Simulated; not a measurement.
# Ho2V2O8, r2SCAN: a self-consistent calculation at fixed positions

Program: an electronic-structure code (development build), plane waves with its own PAW datasets. The cell is a known structure type with other elements put in, at an estimated volume. It was generated, and needn't be a real material.

## Input

Lengths are in Å, energies in eV and positions fractional. Keys for the starting density, mixing and convergence are left out.

```yaml
crystal:
  lattice:
    - [-0.40724389, 0.0, 4.97704255]
    - [5.28696641, 0.0, 0.0]
    - [2.43986176, 5.44991596, 2.48852128]
  atoms:
    - { symbol: Ho, position: [0.87922, 0.12922, 0.24156] }
    - { symbol: Ho, position: [0.12078, 0.87078, 0.75844] }
    - { symbol: V, position: [0.35381, 0.60381, 0.29238] }
    - { symbol: V, position: [0.64619, 0.39619, 0.70762] }
    - { symbol: O, position: [0.48739, 0.29209, 0.43102] }
    - { symbol: O, position: [0.08159, 0.77689, 0.43102] }
    - { symbol: O, position: [0.51261, 0.70791, 0.56898] }
    - { symbol: O, position: [0.91841, 0.22311, 0.56898] }
    - { symbol: O, position: [0.79063, 0.44823, 0.91134] }
    - { symbol: O, position: [0.29803, 0.14043, 0.91134] }
    - { symbol: O, position: [0.20937, 0.55177, 0.08866] }
    - { symbol: O, position: [0.70197, 0.85957, 0.08866] }
kpoints:
  mp_grid: { grid: [4, 4, 4], shift: [0.0, 0.0, 0.5] }
magnetization:
  spin_polarized: false
scf:
  occupations: { method: methfessel_paxton, width: 0.232 }
hamiltonian:
  pseudopotentials: { kind: paw }
  xc: r2scan
basis:
  ecutwfc: 500
```

## Result

- Free energy: -33053.3527 eV per cell, -2754.4461 eV per atom (its zero depends on the PAW datasets)
- Energy extrapolated to zero smearing: -33053.2764 eV per cell
- Valence electrons: 116
- k-points at the start of the run: 32 (the crystal's symmetry wasn't imposed)
- Spin: not polarised

Electrons near each atom are the smooth valence density's integral over a sphere (radii in Å: Ho 1.40, V 1.40, O 0.95). The spheres may overlap, only waves up to 11 Å⁻¹ are summed, and the values aren't ionic charges.

| Atom | Electrons |
|---|---|
| Ho 1 | 18.85 |
| Ho 2 | 18.85 |
| V 3 | 13.40 |
| V 4 | 13.40 |
| O 5 | 5.71 |
| O 6 | 5.71 |
| O 7 | 5.71 |
| O 8 | 5.71 |
| O 9 | 5.71 |
| O 10 | 5.71 |
| O 11 | 5.71 |
| O 12 | 5.71 |

Long-wave Fourier components of the smooth valence density, as the integral over the cell of the density times exp(-iG·r), in electrons:

| h k l | d, Å | Re | Im |
|---|---|---|---|
| 0 0 1 | 5.450 | -5.09 | 0.00 |
| 0 1 1 | 4.744 | -2.48 | 0.00 |
| 0 1 0 | 4.744 | 2.48 | 0.00 |
| 1 0 1 | 4.527 | 10.0 | 0.00 |
| 1 0 0 | 4.527 | 10.0 | 0.00 |
| 1 -1 -1 | 3.103 | -44.3 | 0.00 |
| 1 -1 1 | 3.103 | 44.3 | 0.00 |
| 0 1 2 | 2.991 | -7.39 | 0.00 |
| 0 1 -1 | 2.991 | 7.39 | 0.00 |
| 1 0 2 | 2.934 | 0.34 | 0.00 |
| 1 0 -1 | 2.934 | 0.34 | 0.00 |
| 1 1 2 | 2.933 | -41.5 | 0.00 |
| 1 1 0 | 2.933 | 41.5 | 0.00 |
| 0 0 2 | 2.725 | -19.8 | 0.00 |

This state isn't known to be the ground state. Spin polarisation was switched off, and a magnetic state may lie much lower.
